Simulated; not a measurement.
# Cr2O2Se2, PBE: a self-consistent calculation at fixed positions

Program: an electronic-structure code (development build), plane waves with its own PAW datasets. The cell is a known structure type with other elements put in, at an estimated volume. It was generated, and needn't be a real material.

## Input

Lengths are in Å, energies in eV and positions fractional. Keys for the starting density, mixing and convergence are left out.

```yaml
crystal:
  lattice:
    - [3.630797, 0.0, 0.0]
    - [0.0, 3.630797, 0.0]
    - [0.0, 0.0, 6.321076]
  atoms:
    - { symbol: Cr, position: [0.0, 0.5, 0.18] }
    - { symbol: Cr, position: [0.5, 0.0, 0.82] }
    - { symbol: O, position: [0.0, 0.0, 0.0] }
    - { symbol: O, position: [0.5, 0.5, 0.0] }
    - { symbol: Se, position: [0.0, 0.5, 0.63] }
    - { symbol: Se, position: [0.5, 0.0, 0.37] }
kpoints:
  mp_grid: { grid: [5, 5, 3], shift: [0.0, 0.0, 0.5] }
magnetization:
  spin_polarized: false
scf:
  occupations: { method: gaussian, width: 0.0134 }
  lower_state_search: "off"
hamiltonian:
  pseudopotentials: { kind: paw }
  xc: pbe
basis:
  ecutwfc: 420
```

## Result

- Free energy: -18825.8518 eV per cell, -3137.6420 eV per atom (its zero depends on the PAW datasets)
- Energy extrapolated to zero smearing: -18825.8512 eV per cell
- Valence electrons: 72
- k-points at the start of the run: 12
- Spin: not polarised

Electrons near each atom are the smooth valence density's integral over a sphere (radii in Å: Cr 1.40, O 0.95, Se 1.40). The spheres may overlap, only waves up to 11 Å⁻¹ are summed, and the values aren't ionic charges.

| Atom | Electrons |
|---|---|
| Cr 1 | 13.16 |
| Cr 2 | 13.16 |
| O 3 | 5.57 |
| O 4 | 5.57 |
| Se 5 | 14.88 |
| Se 6 | 14.88 |

Long-wave Fourier components of the smooth valence density, as its integral over the cell times exp(-iG·r), in electrons:

| h k l | d, Å | Re | Im |
|---|---|---|---|
| 0 0 1 | 6.321 | 2.10 | 0.00 |
| 0 0 2 | 3.160 | -4.52 | 0.00 |
| 0 1 1 | 3.148 | 0.00 | 1.06 |
| 0 1 -1 | 3.148 | 0.00 | -1.06 |
| 1 0 1 | 3.148 | 0.00 | -1.06 |
| 1 0 -1 | 3.148 | 0.00 | 1.06 |
| 1 1 0 | 2.567 | -28.1 | 0.00 |
| 1 -1 0 | 2.567 | -28.1 | 0.00 |
| 0 1 2 | 2.384 | 0.00 | 30.3 |
| 0 1 -2 | 2.384 | 0.00 | -30.3 |
| 1 0 2 | 2.384 | 0.00 | -30.3 |
| 1 0 -2 | 2.384 | 0.00 | 30.3 |
| 1 1 1 | 2.379 | 13.2 | 0.00 |
| 1 1 -1 | 2.379 | 13.2 | 0.00 |

This state isn't known to be the ground state.
